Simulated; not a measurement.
# ON3C2PH5F, r2SCAN: a self-consistent calculation at fixed positions

Program: an electronic-structure code (development build), plane waves with its own PAW datasets. The system is an isolated atom, molecule or cluster in a periodic box.

## Input

Lengths are in Å, energies in eV and positions fractional. Keys for the starting density, mixing and convergence are left out.

```yaml
crystal:
  lattice:
    - [12.56781, 0.0, 0.0]
    - [0.0, 12.112049, 0.0]
    - [0.0, 0.0, 12.408724]
  atoms:
    - { symbol: O, position: [0.438669618, 0.642862418, 0.588766552] }
    - { symbol: "N", position: [0.47010193, 0.586436738, 0.495096032] }
    - { symbol: C, position: [0.511629057, 0.479191577, 0.525986717] }
    - { symbol: C, position: [0.588126489, 0.440535429, 0.438619598] }
    - { symbol: "N", position: [0.424615225, 0.399671801, 0.536803396] }
    - { symbol: P, position: [0.344186309, 0.558866022, 0.651401064] }
    - { symbol: "N", position: [0.350083323, 0.434856506, 0.616215181] }
    - { symbol: H, position: [0.531724862, 0.630027774, 0.468979988] }
    - { symbol: H, position: [0.549844786, 0.481767875, 0.599926547] }
    - { symbol: H, position: [0.619201851, 0.357137582, 0.465671006] }
    - { symbol: F, position: [0.538215716, 0.429846573, 0.348598936] }
    - { symbol: H, position: [0.655813691, 0.49316302, 0.442556766] }
    - { symbol: H, position: [0.387121472, 0.400173713, 0.46267851] }
kpoints:
  mp_grid: { grid: [1, 1, 1], shift: [0.0, 0.0, 0.0] }
magnetization:
  spin_polarized: false
scf:
  occupations: { method: fermi_dirac }
  lower_state_search: "off"
hamiltonian:
  pseudopotentials: { kind: paw }
  xc: r2scan
basis:
  ecutwfc: 500
```

## Result

- Free energy: -3870.1277 eV per cell, -297.7021 eV per atom (its zero depends on the PAW datasets)
- Energy extrapolated to zero smearing: -3870.1277 eV per cell
- Valence electrons: 46
- k-points at the start of the run: 1
- Spin: not polarised

Electrons near each atom are the smooth valence density's integral over a sphere (radii in Å: O 0.95, N 1.02, C 1.06, P 1.39, H 0.66, F 0.96). The spheres may overlap, only waves up to 11 Å⁻¹ are summed, and the values aren't ionic charges.

| Atom | Electrons |
|---|---|
| O 1 | 5.87 |
| N 2 | 5.60 |
| C 3 | 4.99 |
| C 4 | 5.25 |
| N 5 | 5.51 |
| P 6 | 5.70 |
| N 7 | 5.27 |
| H 8 | 1.03 |
| H 9 | 0.96 |
| H 10 | 0.85 |
| F 11 | 6.95 |
| H 12 | 0.93 |
| H 13 | 0.93 |

Long-wave Fourier components of the smooth valence density, as its integral over the cell times exp(-iG·r), in electrons:

| h k l | d, Å | Re | Im |
|---|---|---|---|
| 1 0 0 | 12.568 | -37.8 | -8.15 |
| 0 0 1 | 12.409 | -36.8 | 4.42 |
| 0 1 0 | 12.112 | -38.1 | -1.71 |
| 1 0 1 | 8.830 | 40.1 | 4.35 |
| 1 0 -1 | 8.830 | 21.3 | 7.23 |
| 1 1 0 | 8.721 | 33.3 | 7.30 |
| 1 -1 0 | 8.721 | 29.0 | 5.21 |
| 0 1 1 | 8.668 | 25.8 | -1.86 |
| 0 1 -1 | 8.668 | 34.8 | 4.10 |
| 1 1 1 | 7.135 | -30.4 | -4.56 |
| 1 1 -1 | 7.135 | -22.8 | -4.83 |
| 1 -1 1 | 7.135 | -35.8 | -3.17 |
| 1 -1 -1 | 7.135 | -11.8 | -4.72 |
| 2 0 0 | 6.284 | 20.3 | 8.96 |

This state isn't known to be the ground state.
